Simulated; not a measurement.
# LaS2F2, a composed functional: a self-consistent calculation at fixed positions

Program: an electronic-structure code (development build), plane waves with its own PAW datasets. The cell is a crystal's, with a point defect. It was generated, and needn't be a real material.

## Input

Lengths are in Å, energies in eV and positions fractional. Keys for the starting density, mixing and convergence are left out.

```yaml
crystal:
  lattice:
    - [4.044971, 0.007957, 0.012247]
    - [0.007957, 4.015878, -0.000726]
    - [0.021212, -0.001257, 6.977802]
  atoms:
    - { symbol: La, position: [0.78742, 0.748096, 0.759128] }
    - { symbol: S, position: [0.260595, 0.252209, 0.645947] }
    - { symbol: S, position: [0.75076, 0.737096, 0.363888] }
    - { symbol: F, position: [0.756461, 0.246743, 0.999957] }
    - { symbol: F, position: [0.239266, 0.745702, 0.993929] }
kpoints:
  mp_grid: { grid: [5, 5, 3], shift: [0.5, 0.0, 0.0] }
magnetization:
  spin_polarized: false
scf:
  occupations: { method: fermi_dirac }
  lower_state_search: "off"
hamiltonian:
  pseudopotentials: { kind: paw }
  xc: { exchange: { rpw86: 0.71, b88: 0.29 }, correlation: lda }
basis:
  ecutwfc: 420
```

## Result

- Free energy: -9870.8793 eV per cell, -1974.1759 eV per atom (its zero depends on the PAW datasets)
- Energy extrapolated to zero smearing: -9870.7632 eV per cell
- Valence electrons: 37
- k-points at the start of the run: 38
- Spin: not polarised

Electrons near each atom are the smooth valence density's integral over a sphere (radii in Å: La 1.40, S 1.32, F 0.96). The spheres may overlap, only waves up to 11 Å⁻¹ are summed, and the values aren't ionic charges.

| Atom | Electrons |
|---|---|
| La 1 | 8.15 |
| S 2 | 5.18 |
| S 3 | 4.83 |
| F 4 | 6.61 |
| F 5 | 6.62 |

Long-wave Fourier components of the smooth valence density, as its integral over the cell times exp(-iG·r), in electrons:

| h k l | d, Å | Re | Im |
|---|---|---|---|
| 0 0 1 | 6.978 | 7.69 | 9.08 |
| 1 0 0 | 4.045 | 1.83 | 5.66 |
| 0 1 0 | 4.016 | -0.47 | 5.75 |
| 1 0 1 | 3.509 | 1.07 | 1.10 |
| 1 0 -1 | 3.490 | 0.55 | -0.95 |
| 0 0 2 | 3.489 | 5.66 | 0.74 |
| 0 1 -1 | 3.481 | 0.48 | -0.01 |
| 0 1 1 | 3.480 | -0.17 | 0.15 |
| 1 1 0 | 2.856 | 2.34 | 1.23 |
| 1 -1 0 | 2.844 | -2.40 | -1.11 |
| 1 0 2 | 2.650 | -4.04 | -2.46 |
| 1 1 1 | 2.647 | 11.6 | -2.63 |
| 1 1 -1 | 2.639 | 13.5 | 3.46 |
| 1 -1 1 | 2.638 | -11.8 | 3.25 |

This state isn't known to be the ground state.
